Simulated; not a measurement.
# VH5, a composed functional: a self-consistent calculation at fixed positions

Program: an electronic-structure code (development build), plane waves with its own PAW datasets. The system is an isolated atom, molecule or cluster in a periodic box.

## Input

Lengths are in Å, energies in eV and positions fractional. Keys for the starting density, mixing and convergence are left out.

```yaml
crystal:
  lattice:
    - [11.761228, 0.0, 0.0]
    - [0.0, 11.761228, 0.0]
    - [0.0, 0.0, 11.761228]
  atoms:
    - { symbol: V, position: [0.5, 0.5, 0.5], spin: 2 }
    - { symbol: H, position: [0.661798551, 0.5, 0.5] }
    - { symbol: H, position: [0.419100725, 0.640121655, 0.5] }
    - { symbol: H, position: [0.419100725, 0.359878345, 0.5] }
    - { symbol: H, position: [0.5, 0.5, 0.661798551] }
    - { symbol: H, position: [0.5, 0.5, 0.338201449] }
kpoints:
  mp_grid: { grid: [1, 1, 1], shift: [0, 0, 0] }
magnetization:
  spin_polarized: true
scf:
  occupations: { method: fermi_dirac }
hamiltonian:
  pseudopotentials: { kind: paw }
  xc: { exchange: pbe, correlation: pbe, exx: { coeff: 0.333 } }
basis:
  ecutwfc: 420
```

## Result

- Free energy: -2983.7812 eV per cell, -497.2969 eV per atom (its zero depends on the PAW datasets)
- Energy extrapolated to zero smearing: -2983.7812 eV per cell
- Valence electrons: 18
- k-points at the start of the run: 1
- Spin: collinear
- Total spin moment of the cell: about 0.0 μB

Electrons near each atom are the smooth valence density's integral over a sphere (radii in Å: V 1.40, H 0.66). The spheres may overlap, only waves up to 11 Å⁻¹ are summed, and the values aren't ionic charges. The spin moments are the program's own, from other spheres that don't overlap.

| Atom | Electrons | Spin moment, μB |
|---|---|---|
| V 1 | 11.74 | 1.50 |
| H 2 | 0.59 | -0.17 |
| H 3 | 0.59 | -0.16 |
| H 4 | 0.59 | -0.16 |
| H 5 | 0.52 | -0.43 |
| H 6 | 0.52 | -0.43 |

Long-wave Fourier components of the smooth valence density, as its integral over the cell times exp(-iG·r), in electrons:

| h k l | d, Å | Re | Im |
|---|---|---|---|
| 0 0 1 | 11.761 | -16.5 | 0.00 |
| 0 1 0 | 11.761 | -16.6 | 0.00 |
| 1 0 0 | 11.761 | -16.6 | -0.16 |
| 0 1 1 | 8.316 | 15.2 | 0.00 |
| 0 1 -1 | 8.316 | 15.2 | 0.00 |
| 1 0 1 | 8.316 | 15.2 | 0.15 |
| 1 0 -1 | 8.316 | 15.2 | 0.15 |
| 1 1 0 | 8.316 | 15.3 | -0.24 |
| 1 -1 0 | 8.316 | 15.3 | -0.24 |
| 1 1 1 | 6.790 | -14.0 | 0.23 |
| 1 1 -1 | 6.790 | -14.0 | 0.23 |
| 1 -1 1 | 6.790 | -14.0 | 0.23 |
| 1 -1 -1 | 6.790 | -14.0 | 0.23 |
| 0 0 2 | 5.881 | 13.3 | 0.00 |

This state isn't known to be the ground state.
